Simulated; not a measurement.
# C2PtRb2, PBE: a self-consistent calculation at fixed positions

Program: an electronic-structure code (development build), plane waves with its own PAW datasets. The cell matches entry 1526414 of the Crystallography Open Database, at 1.026 times its volume per atom.

## Input

Lengths are in Å, energies in eV and positions fractional. Keys for the starting density, mixing and convergence are left out.

```yaml
crystal:
  lattice:
    - [5.415482, 0.0, 0.0]
    - [-2.707741, 4.689948, 0.0]
    - [0.0, 0.0, 5.269928]
  atoms:
    - { symbol: C, position: [0.0, 0.0, 0.3794] }
    - { symbol: C, position: [0.0, 0.0, 0.6206] }
    - { symbol: Pt, position: [0.0, 0.0, 0.0] }
    - { symbol: Rb, position: [0.3333, 0.6667, 0.2758] }
    - { symbol: Rb, position: [0.6667, 0.3333, 0.7242] }
kpoints:
  mp_grid: { grid: [4, 4, 4], shift: [0.0, 0.0, 0.5] }
magnetization:
  spin_polarized: false
scf:
  occupations: { method: fermi_dirac }
  lower_state_search: "off"
hamiltonian:
  pseudopotentials: { kind: paw }
  xc: pbe
basis:
  ecutwfc: 420
```

## Result

- Free energy: -19559.9812 eV per cell, -3911.9962 eV per atom (its zero depends on the PAW datasets)
- Energy extrapolated to zero smearing: -19559.9811 eV per cell
- Valence electrons: 44
- k-points at the start of the run: 20
- Spin: not polarised

Electrons near each atom are the smooth valence density's integral over a sphere (radii in Å: C 1.06, Pt 1.40, Rb 1.40). The spheres may overlap, only waves up to 11 Å⁻¹ are summed, and the values aren't ionic charges.

| Atom | Electrons |
|---|---|
| C 1 | 4.29 |
| C 2 | 4.29 |
| Pt 3 | 17.22 |
| Rb 4 | 7.47 |
| Rb 5 | 7.47 |

Long-wave Fourier components of the smooth valence density, as its integral over the cell times exp(-iG·r), in electrons:

| h k l | d, Å | Re | Im |
|---|---|---|---|
| 0 0 1 | 5.270 | 8.17 | 0.00 |
| 0 1 0 | 4.690 | 15.0 | 0.00 |
| 1 0 0 | 4.690 | 15.0 | 0.00 |
| 1 -1 0 | 4.690 | 15.0 | 0.00 |
| 0 1 1 | 3.503 | 17.8 | 0.00 |
| 0 1 -1 | 3.503 | 0.65 | 0.00 |
| 1 0 1 | 3.503 | 0.65 | 0.00 |
| 1 0 -1 | 3.503 | 17.8 | 0.00 |
| 1 -1 1 | 3.503 | 17.7 | 0.00 |
| 1 -1 -1 | 3.503 | 0.66 | 0.00 |
| 1 1 0 | 2.708 | 20.9 | 0.00 |
| 1 -2 0 | 2.708 | 20.9 | 0.00 |
| 2 -1 0 | 2.708 | 20.9 | 0.00 |
| 0 0 2 | 2.635 | 3.28 | 0.00 |

This state isn't known to be the ground state.
